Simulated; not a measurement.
# Y2O4Cu2, a composed functional: a self-consistent calculation at fixed positions

Program: an electronic-structure code (development build), plane waves with its own PAW datasets. The cell is strained, with displaced atoms. It was generated, and needn't be a real material.

## Input

Lengths are in Å, energies in eV and positions fractional. Keys for the starting density, mixing and convergence are left out.

```yaml
crystal:
  lattice:
    - [1.769573, 3.08419, -0.009285]
    - [-1.710644, 3.050167, -0.010198]
    - [0.002943, -0.036246, 11.425299]
  atoms:
    - { symbol: "Y", position: [0.988872, 0.009189, 0.002884] }
    - { symbol: "Y", position: [0.997574, 0.003119, 0.498901] }
    - { symbol: O, position: [0.3374, 0.309028, 0.092721] }
    - { symbol: O, position: [0.66978, 0.65636, 0.592844] }
    - { symbol: O, position: [0.319729, 0.333815, 0.408499] }
    - { symbol: O, position: [0.685021, 0.653159, 0.908631] }
    - { symbol: Cu, position: [0.331549, 0.326756, 0.24793] }
    - { symbol: Cu, position: [0.662234, 0.662037, 0.748905] }
kpoints:
  mp_grid: { grid: [6, 6, 2], shift: [0.5, 0.0, 0.0] }
magnetization:
  spin_polarized: false
scf:
  occupations: { method: gaussian, width: 0.029 }
  lower_state_search: "off"
hamiltonian:
  pseudopotentials: { kind: paw }
  xc: { exchange: r2scan, correlation: pbe }
basis:
  ecutwfc: 500
```

## Result

- Free energy: -23264.5049 eV per cell, -2908.0631 eV per atom (its zero depends on the PAW datasets)
- Energy extrapolated to zero smearing: -23264.5049 eV per cell
- Valence electrons: 84
- k-points at the start of the run: 36
- Spin: not polarised

Electrons near each atom are the smooth valence density's integral over a sphere (radii in Å: Y 1.40, O 0.95, Cu 1.40). The spheres may overlap, only waves up to 11 Å⁻¹ are summed, and the values aren't ionic charges.

| Atom | Electrons |
|---|---|
| Y 1 | 9.00 |
| Y 2 | 8.99 |
| O 3 | 5.83 |
| O 4 | 5.82 |
| O 5 | 5.80 |
| O 6 | 5.80 |
| Cu 7 | 19.12 |
| Cu 8 | 19.11 |

Long-wave Fourier components of the smooth valence density, as the integral over the cell of the density times exp(-iG·r), in electrons:

| h k l | d, Å | Re | Im |
|---|---|---|---|
| 0 0 1 | 11.425 | 0.12 | -0.24 |
| 0 0 2 | 5.713 | -8.80 | -0.95 |
| 0 0 3 | 3.808 | -0.28 | -0.50 |
| 1 1 0 | 3.067 | -13.9 | -1.32 |
| 1 0 0 | 3.052 | -12.6 | 0.33 |
| 0 1 0 | 3.002 | -13.0 | -1.58 |
| 1 1 -1 | 2.967 | -33.8 | -1.37 |
| 1 1 1 | 2.957 | 32.8 | 2.05 |
| 1 0 -1 | 2.951 | 33.5 | 0.88 |
| 1 0 1 | 2.947 | -33.7 | -0.02 |
| 0 1 -1 | 2.906 | 33.7 | 0.95 |
| 0 1 1 | 2.901 | -32.8 | -2.35 |
| 0 0 4 | 2.856 | 26.7 | 1.12 |
| 1 1 -2 | 2.709 | 19.5 | 0.49 |

This state isn't known to be the ground state.
